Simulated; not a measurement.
# Ca4H4Cl4, a composed functional: a self-consistent calculation at fixed positions

Program: an electronic-structure code (development build), plane waves with its own PAW datasets. The cell is a slab in vacuum. It was generated, and needn't be a real material.

## Input

Lengths are in Å, energies in eV and positions fractional. Keys for the starting density, mixing and convergence are left out.

```yaml
crystal:
  lattice:
    - [3.914473, 0.0, 0.0]
    - [-0.084158, 4.056348, 0.0]
    - [0.0, 0.0, 30.02735465]
  atoms:
    - { symbol: Ca, position: [0.983202, 0.492904, 0.28307522] }
    - { symbol: Ca, position: [0.034361, 0.56685, 0.51030751] }
    - { symbol: Ca, position: [0.498915, 0.037451, 0.44627913] }
    - { symbol: Ca, position: [0.466834, 0.085615, 0.67815998] }
    - { symbol: H, position: [0.968285, 0.024828, 0.47707377] }
    - { symbol: H, position: [0.034248, 0.133968, 0.71692478] }
    - { symbol: H, position: [0.506403, 0.562053, 0.47316076] }
    - { symbol: H, position: [0.511211, 0.557754, 0.70795906] }
    - { symbol: Cl, position: [0.013741, 0.513858, 0.40631244] }
    - { symbol: Cl, position: [0.047916, 0.651782, 0.64371234] }
    - { symbol: Cl, position: [0.493528, 0.013462, 0.3131972] }
    - { symbol: Cl, position: [0.493129, 0.027083, 0.55028692] }
kpoints:
  mp_grid: { grid: [5, 5, 1], shift: [0.0, 0.0, 0.0] }
magnetization:
  spin_polarized: false
scf:
  occupations: { method: fermi_dirac, width: 0.0195 }
  lower_state_search: "off"
hamiltonian:
  pseudopotentials: { kind: paw }
  xc: { exchange: { rpw86: 0.62, pbe: 0.38 }, correlation: lyp }
efield:
  axis: 3
  dipole_correction: true
basis:
  ecutwfc: 420
```

## Result

- Free energy: -11757.4259 eV per cell, -979.7855 eV per atom (its zero depends on the PAW datasets)
- Energy extrapolated to zero smearing: -11757.4207 eV per cell
- Valence electrons: 72
- k-points at the start of the run: 13
- Spin: not polarised

Electrons near each atom are the smooth valence density's integral over a sphere (radii in Å: Ca 1.40, H 0.66, Cl 1.28). The spheres may overlap, only waves up to 11 Å⁻¹ are summed, and the values aren't ionic charges.

| Atom | Electrons |
|---|---|
| Ca 1 | 8.32 |
| Ca 2 | 8.43 |
| Ca 3 | 8.49 |
| Ca 4 | 8.45 |
| H 5 | 0.74 |
| H 6 | 0.59 |
| H 7 | 0.74 |
| H 8 | 0.59 |
| Cl 9 | 6.22 |
| Cl 10 | 6.23 |
| Cl 11 | 6.21 |
| Cl 12 | 6.21 |

Long-wave Fourier components of the smooth valence density, as the integral over the cell of the density times exp(-iG·r), in electrons:

| h k l | d, Å | Re | Im |
|---|---|---|---|
| 0 0 1 | 30.027 | -47.4 | -4.38 |
| 0 0 2 | 15.014 | 4.17 | 1.30 |
| 0 0 3 | 10.009 | 9.43 | 1.03 |
| 0 0 4 | 7.507 | 8.67 | 6.20 |
| 0 0 5 | 6.005 | -21.7 | -14.2 |
| 0 0 6 | 5.005 | 9.82 | 8.46 |
| 0 0 7 | 4.290 | 8.91 | 8.04 |
| 0 1 0 | 4.056 | 1.24 | 0.48 |
| 0 1 1 | 4.020 | -2.35 | 4.81 |
| 0 1 -1 | 4.020 | -1.30 | -8.33 |
| 0 1 2 | 3.916 | 3.00 | 0.03 |
| 0 1 -2 | 3.916 | -0.68 | 6.66 |
| 1 0 0 | 3.914 | -0.29 | -4.36 |
| 1 0 1 | 3.881 | 3.88 | -2.52 |

This state isn't known to be the ground state.
